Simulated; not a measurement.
# ZnHO6Ta2, PBE: a self-consistent calculation at fixed positions

Program: an electronic-structure code (development build), plane waves with its own PAW datasets. The cell is a known structure type with other elements put in, then strained and with its atoms displaced. It was generated, and needn't be a real material.

## Input

Lengths are in Å, energies in eV and positions fractional. Keys for the starting density, mixing and convergence are left out.

```yaml
crystal:
  lattice:
    - [-0.037971, 3.489223, 3.392418]
    - [3.559105, 0.052269, 3.302178]
    - [3.603317, 3.443195, 0.008057]
  atoms:
    - { symbol: Zn, position: [0.496097, 0.48484, 0.490493] }
    - { symbol: H, position: [0.95741, 0.041948, 0.008656] }
    - { symbol: O, position: [0.704069, 0.287429, 0.296519] }
    - { symbol: O, position: [0.260811, 0.782206, 0.244676] }
    - { symbol: O, position: [0.243223, 0.721937, 0.753566] }
    - { symbol: O, position: [0.766897, 0.246378, 0.722156] }
    - { symbol: O, position: [0.295216, 0.244651, 0.730818] }
    - { symbol: O, position: [0.73013, 0.697674, 0.247941] }
    - { symbol: Ta, position: [0.26275, 0.283533, 0.226224] }
    - { symbol: Ta, position: [0.741863, 0.719411, 0.760125] }
kpoints:
  mp_grid: { grid: [5, 5, 5], shift: [0.5, 0.5, 0.0] }
magnetization:
  spin_polarized: false
scf:
  occupations: { method: fermi_dirac }
  lower_state_search: "off"
hamiltonian:
  pseudopotentials: { kind: paw }
  xc: pbe
basis:
  ecutwfc: 420
```

## Result

- Free energy: -26581.6138 eV per cell, -2658.1614 eV per atom (its zero depends on the PAW datasets)
- Energy extrapolated to zero smearing: -26581.5409 eV per cell
- Valence electrons: 75
- k-points at the start of the run: 63
- Spin: not polarised

Electrons near each atom are the smooth valence density's integral over a sphere (radii in Å: Zn 1.40, H 0.66, O 0.95, Ta 1.40). The spheres may overlap, only waves up to 11 Å⁻¹ are summed, and the values aren't ionic charges.

| Atom | Electrons |
|---|---|
| Zn 1 | 19.37 |
| H 2 | 0.42 |
| O 3 | 6.14 |
| O 4 | 5.81 |
| O 5 | 5.76 |
| O 6 | 5.77 |
| O 7 | 5.99 |
| O 8 | 5.97 |
| Ta 9 | 10.84 |
| Ta 10 | 10.80 |

Long-wave Fourier components of the smooth valence density, as its integral over the cell times exp(-iG·r), in electrons:

| h k l | d, Å | Re | Im |
|---|---|---|---|
| 1 0 0 | 4.060 | -13.1 | -0.14 |
| 1 1 1 | 4.001 | -12.7 | -2.01 |
| 0 0 1 | 3.984 | -9.47 | -0.41 |
| 0 1 0 | 3.917 | -14.4 | -1.31 |
| 0 1 1 | 3.599 | 4.25 | 4.93 |
| 1 0 1 | 3.439 | 4.17 | 0.23 |
| 1 1 0 | 3.341 | 5.32 | 0.12 |
| 1 1 2 | 2.489 | 10.3 | 5.16 |
| 1 -1 0 | 2.484 | 10.4 | -3.79 |
| 1 0 -1 | 2.478 | 10.6 | -3.40 |
| 2 1 1 | 2.432 | 10.4 | 3.35 |
| 1 2 1 | 2.420 | 10.2 | -1.30 |
| 0 1 -1 | 2.362 | 9.17 | 1.28 |
| 1 -1 -1 | 2.166 | -3.12 | 2.15 |

This state isn't known to be the ground state.
